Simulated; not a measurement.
# TeSb, r2SCAN: a self-consistent calculation at fixed positions

Program: an electronic-structure code (development build), plane waves with its own PAW datasets. The cell is a known structure type with other elements put in, then strained and with its atoms displaced. It was generated, and needn't be a real material.

## Input

Lengths are in Å, energies in eV and positions fractional. Keys for the starting density, mixing and convergence are left out.

```yaml
crystal:
  lattice:
    - [-0.229113, 3.266795, 3.296845]
    - [3.136589, -0.016091, 3.083823]
    - [3.319641, 3.236825, -0.199143]
  atoms:
    - { symbol: Te, position: [0.990852, 0.037882, 0.015086] }
    - { symbol: Sb, position: [0.493544, 0.50274, 0.463041] }
kpoints:
  mp_grid: { grid: [5, 5, 5], shift: [0.5, 0.0, 0.0] }
magnetization:
  spin_polarized: false
scf:
  occupations: { method: fermi_dirac, width: 0.0439 }
  lower_state_search: "off"
hamiltonian:
  pseudopotentials: { kind: paw }
  xc: r2scan
basis:
  ecutwfc: 500
```

## Result

- Free energy: -13493.6603 eV per cell, -6746.8301 eV per atom (its zero depends on the PAW datasets)
- Energy extrapolated to zero smearing: -13493.6563 eV per cell
- Valence electrons: 31
- k-points at the start of the run: 63
- Spin: not polarised

Electrons near each atom are the smooth valence density's integral over a sphere (radii in Å: Te 1.40, Sb 1.40). The spheres may overlap, only waves up to 11 Å⁻¹ are summed, and the values aren't ionic charges.

| Atom | Electrons |
|---|---|
| Te 1 | 13.95 |
| Sb 2 | 12.84 |

Long-wave Fourier components of the smooth valence density, as the integral over the cell of the density times exp(-iG·r), in electrons:

| h k l | d, Å | Re | Im |
|---|---|---|---|
| 1 0 0 | 3.982 | 0.74 | 0.23 |
| 0 0 1 | 3.934 | 0.99 | -3.52 |
| 0 1 0 | 3.658 | 0.40 | -2.39 |
| 1 1 1 | 3.634 | 0.63 | -5.49 |
| 0 1 1 | 3.323 | 18.9 | -1.30 |
| 1 1 0 | 3.271 | 19.3 | -1.58 |
| 1 0 1 | 3.260 | 19.0 | 2.14 |
| 1 0 -1 | 2.490 | 15.0 | -0.23 |
| 1 -1 0 | 2.343 | 13.9 | 2.52 |
| 2 1 1 | 2.312 | 13.5 | 0.46 |
| 1 1 2 | 2.311 | 12.7 | 0.64 |
| 0 1 -1 | 2.305 | 13.7 | -2.71 |
| 1 2 1 | 2.199 | 12.2 | -1.76 |
| 1 -1 -1 | 2.078 | -0.24 | 3.38 |

This state isn't known to be the ground state.
